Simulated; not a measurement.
# Ag2La2Ge4, a composed functional: a self-consistent calculation at fixed positions

Program: an electronic-structure code (development build), plane waves with its own PAW datasets. The cell is a known structure type with other elements put in, then strained and with its atoms displaced. It was generated, and needn't be a real material.

## Input

Lengths are in Å, energies in eV and positions fractional. Keys for the starting density, mixing and convergence are left out.

```yaml
crystal:
  lattice:
    - [4.084767, 0.004709, -0.009476]
    - [0.004709, 4.093956, -0.017432]
    - [-0.023449, -0.043138, 10.041131]
  atoms:
    - { symbol: Ag, position: [0.734691, 0.229697, 0.007552] }
    - { symbol: Ag, position: [0.1916, 0.774339, 0.967804] }
    - { symbol: La, position: [0.279587, 0.194184, 0.760732] }
    - { symbol: La, position: [0.728753, 0.78672, 0.22055] }
    - { symbol: Ge, position: [0.28735, 0.185037, 0.322091] }
    - { symbol: Ge, position: [0.728168, 0.745039, 0.686956] }
    - { symbol: Ge, position: [0.76112, 0.229214, 0.502741] }
    - { symbol: Ge, position: [0.226681, 0.796724, 0.472795] }
kpoints:
  mp_grid: { grid: [5, 5, 2], shift: [0.5, 0.0, 0.0] }
magnetization:
  spin_polarized: false
scf:
  occupations: { method: gaussian, width: 0.0253 }
  lower_state_search: "off"
hamiltonian:
  pseudopotentials: { kind: paw }
  xc: { exchange: { rpw86: 0.7, pbe: 0.3 }, correlation: pbesol }
basis:
  ecutwfc: 420
```

## Result

- Free energy: -45154.6904 eV per cell, -5644.3363 eV per atom (its zero depends on the PAW datasets)
- Energy extrapolated to zero smearing: -45154.6886 eV per cell
- Valence electrons: 116
- k-points at the start of the run: 26
- Spin: not polarised

Electrons near each atom are the smooth valence density's integral over a sphere (radii in Å: Ag 1.40, La 1.40, Ge 1.40). The spheres may overlap, only waves up to 11 Å⁻¹ are summed, and the values aren't ionic charges.

| Atom | Electrons |
|---|---|
| Ag 1 | 18.21 |
| Ag 2 | 18.18 |
| La 3 | 8.43 |
| La 4 | 8.42 |
| Ge 5 | 13.32 |
| Ge 6 | 13.04 |
| Ge 7 | 12.97 |
| Ge 8 | 13.16 |

Long-wave Fourier components of the smooth valence density, as its integral over the cell times exp(-iG·r), in electrons:

| h k l | d, Å | Re | Im |
|---|---|---|---|
| 0 0 1 | 10.041 | 0.87 | 1.22 |
| 0 0 2 | 5.020 | 24.3 | 7.69 |
| 0 1 0 | 4.094 | 16.6 | 0.70 |
| 1 0 0 | 4.085 | 0.22 | 1.25 |
| 0 1 -1 | 3.802 | 8.23 | 4.69 |
| 1 0 -1 | 3.790 | 10.0 | 0.59 |
| 0 1 1 | 3.780 | -12.0 | -2.74 |
| 1 0 1 | 3.777 | -4.28 | 3.52 |
| 0 0 3 | 3.347 | 21.7 | -1.04 |
| 0 1 -2 | 3.186 | -3.70 | -7.91 |
| 1 0 -2 | 3.176 | -17.6 | -0.06 |
| 1 0 2 | 3.161 | 35.4 | 3.33 |
| 0 1 2 | 3.159 | 9.22 | 1.60 |
| 1 1 0 | 2.895 | 16.7 | 1.02 |

This state isn't known to be the ground state.
